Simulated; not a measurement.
# HfSnNi, PBE: a self-consistent calculation at fixed positions

Program: an electronic-structure code (development build), plane waves with its own PAW datasets. The cell is strained, with displaced atoms. It was generated, and needn't be a real material.

## Input

Lengths are in Å, energies in eV and positions fractional. Keys for the starting density, mixing and convergence are left out.

```yaml
crystal:
  lattice:
    - [-0.127522, 2.947141, 3.248731]
    - [3.234216, -0.092634, 3.213844]
    - [2.997613, 2.67565, 0.143969]
  atoms:
    - { symbol: Hf, position: [0.234414, 0.286523, 0.268376] }
    - { symbol: Sn, position: [0.965022, 0.055868, 0.020847] }
    - { symbol: Ni, position: [0.537565, 0.502112, 0.496104] }
kpoints:
  mp_grid: { grid: [5, 5, 6], shift: [0.5, 0.5, 0.5] }
magnetization:
  spin_polarized: false
scf:
  occupations: { method: methfessel_paxton, width: 0.015 }
  lower_state_search: "off"
hamiltonian:
  pseudopotentials: { kind: paw }
  xc: pbe
basis:
  ecutwfc: 420
```

## Result

- Free energy: -27583.7852 eV per cell, -9194.5951 eV per atom (its zero depends on the PAW datasets)
- Energy extrapolated to zero smearing: -27583.7852 eV per cell
- Valence electrons: 58
- k-points at the start of the run: 75
- Spin: not polarised

Electrons near each atom are the smooth valence density's integral over a sphere (radii in Å: Hf 1.40, Sn 1.40, Ni 1.38). The spheres may overlap, only waves up to 11 Å⁻¹ are summed, and the values aren't ionic charges.

| Atom | Electrons |
|---|---|
| Hf 1 | 24.36 |
| Sn 2 | 12.70 |
| Ni 3 | 17.68 |

Long-wave Fourier components of the smooth valence density, as the integral over the cell of the density times exp(-iG·r), in electrons:

| h k l | d, Å | Re | Im |
|---|---|---|---|
| 1 0 0 | 3.703 | -3.18 | -13.9 |
| 0 1 0 | 3.630 | -10.3 | -22.0 |
| 1 1 1 | 3.482 | -0.65 | 19.2 |
| 0 0 1 | 3.270 | -7.61 | -19.6 |
| 0 1 1 | 3.160 | 4.58 | 2.31 |
| 1 1 0 | 3.153 | 4.12 | -2.21 |
| 1 0 1 | 2.839 | 3.91 | -1.82 |
| 1 2 1 | 2.278 | 28.7 | -12.6 |
| 1 -1 0 | 2.253 | 29.4 | 5.19 |
| 1 0 -1 | 2.188 | 29.4 | 1.93 |
| 2 1 1 | 2.179 | 29.0 | -7.21 |
| 0 1 -1 | 2.047 | 28.3 | -2.99 |
| 1 1 2 | 1.994 | 26.3 | -8.36 |
| 0 2 1 | 1.967 | -0.42 | 6.25 |

This state isn't known to be the ground state. Spin polarisation was switched off, and a magnetic state may lie much lower.
